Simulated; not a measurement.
# H3LiEu, r2SCAN: a self-consistent calculation at fixed positions

Program: an electronic-structure code (development build), plane waves with its own PAW datasets. The cell matches entry 1521435 of the Crystallography Open Database, at 1.027 times its volume per atom.

## Input

Lengths are in Å, energies in eV and positions fractional. Keys for the starting density, mixing and convergence are left out.

```yaml
crystal:
  lattice:
    - [3.82104, 0.0, 0.0]
    - [0.0, 3.82104, 0.0]
    - [0.0, 0.0, 3.82104]
  atoms:
    - { symbol: H, position: [0.5, 0.0, 0.0] }
    - { symbol: H, position: [0.0, 0.5, 0.0] }
    - { symbol: H, position: [0.0, 0.0, 0.5] }
    - { symbol: Li, position: [0.0, 0.0, 0.0] }
    - { symbol: Eu, position: [0.5, 0.5, 0.5] }
kpoints:
  mp_grid: { grid: [5, 5, 5], shift: [0.0, 0.0, 0.0] }
magnetization:
  spin_polarized: false
scf:
  occupations: { method: methfessel_paxton, width: 0.0356 }
hamiltonian:
  pseudopotentials: { kind: paw }
  xc: r2scan
basis:
  ecutwfc: 500
```

## Result

- Free energy: -9028.3800 eV per cell, -1805.6760 eV per atom (its zero depends on the PAW datasets)
- Energy extrapolated to zero smearing: -9028.3792 eV per cell
- Valence electrons: 23
- k-points at the start of the run: 63 (the crystal's symmetry wasn't imposed)
- Spin: not polarised

Electrons near each atom are the smooth valence density's integral over a sphere (radii in Å: H 0.66, Li 1.40, Eu 1.40). The spheres may overlap, only waves up to 11 Å⁻¹ are summed, and the values aren't ionic charges.

| Atom | Electrons |
|---|---|
| H 1 | 0.65 |
| H 2 | 0.65 |
| H 3 | 0.65 |
| Li 4 | 3.06 |
| Eu 5 | 14.70 |

Long-wave Fourier components of the smooth valence density, as its integral over the cell times exp(-iG·r), in electrons:

| h k l | d, Å | Re | Im |
|---|---|---|---|
| 0 0 1 | 3.821 | -8.56 | 0.00 |
| 0 1 0 | 3.821 | -8.56 | 0.00 |
| 1 0 0 | 3.821 | -8.56 | 0.00 |
| 0 1 1 | 2.702 | 9.84 | 0.00 |
| 0 1 -1 | 2.702 | 9.85 | 0.00 |
| 1 0 1 | 2.702 | 9.85 | 0.00 |
| 1 0 -1 | 2.702 | 9.84 | 0.00 |
| 1 1 0 | 2.702 | 9.85 | 0.00 |
| 1 -1 0 | 2.702 | 9.84 | 0.00 |
| 1 1 1 | 2.206 | -7.04 | 0.00 |
| 1 1 -1 | 2.206 | -7.04 | 0.00 |
| 1 -1 1 | 2.206 | -7.04 | 0.00 |
| 1 -1 -1 | 2.206 | -7.04 | 0.00 |
| 0 0 2 | 1.911 | 8.32 | 0.00 |

This state isn't known to be the ground state.
